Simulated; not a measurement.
# OH2, BLYP: a self-consistent calculation at fixed positions

Program: an electronic-structure code (development build), plane waves with its own PAW datasets. The system is an isolated atom, molecule or cluster in a periodic box.

## Input

Lengths are in Å, energies in eV and positions fractional. Keys for the starting density, mixing and convergence are left out.

```yaml
crystal:
  lattice:
    - [10.119261, 0.0, 0.0]
    - [0.0, 9.771866, 0.0]
    - [0.0, 0.0, 10.372746]
  atoms:
    - { symbol: O, position: [0.52508052, 0.532804236, 0.468776915] }
    - { symbol: H, position: [0.548843095, 0.501461237, 0.559868296] }
    - { symbol: H, position: [0.451156905, 0.467195764, 0.440131704] }
kpoints:
  mp_grid: { grid: [1, 1, 1], shift: [0.0, 0.0, 0.0] }
magnetization:
  spin_polarized: false
scf:
  occupations: { method: gaussian, width: 0.1639 }
  lower_state_search: "off"
hamiltonian:
  pseudopotentials: { kind: paw }
  xc: blyp
basis:
  ecutwfc: 420
```

## Result

- Free energy: -601.0022 eV per cell, -200.3341 eV per atom (its zero depends on the PAW datasets)
- Energy extrapolated to zero smearing: -601.0022 eV per cell
- Valence electrons: 8
- k-points at the start of the run: 1
- Spin: not polarised

Electrons near each atom are the smooth valence density's integral over a sphere (radii in Å: O 0.95, H 0.66). The spheres may overlap, only waves up to 11 Å⁻¹ are summed, and the values aren't ionic charges.

| Atom | Electrons |
|---|---|
| O 1 | 5.83 |
| H 2 | 0.92 |
| H 3 | 0.90 |

Long-wave Fourier components of the smooth valence density, as its integral over the cell times exp(-iG·r), in electrons:

| h k l | d, Å | Re | Im |
|---|---|---|---|
| 0 0 1 | 10.373 | -7.53 | -1.24 |
| 1 0 0 | 10.119 | -7.57 | 1.00 |
| 0 1 0 | 9.772 | -7.54 | 1.17 |
| 1 0 1 | 7.243 | 7.22 | 0.24 |
| 1 0 -1 | 7.243 | 7.05 | -2.13 |
| 0 1 1 | 7.113 | 7.29 | 0.05 |
| 0 1 -1 | 7.113 | 6.91 | -2.28 |
| 1 1 0 | 7.029 | 6.93 | -2.06 |
| 1 -1 0 | 7.029 | 7.35 | 0.17 |
| 1 1 1 | 5.819 | -6.80 | 0.90 |
| 1 1 -1 | 5.819 | -6.27 | 3.03 |
| 1 -1 1 | 5.819 | -6.82 | -1.33 |
| 1 -1 -1 | 5.819 | -7.04 | 0.98 |
| 0 0 2 | 5.186 | 6.28 | 2.21 |

This state isn't known to be the ground state.
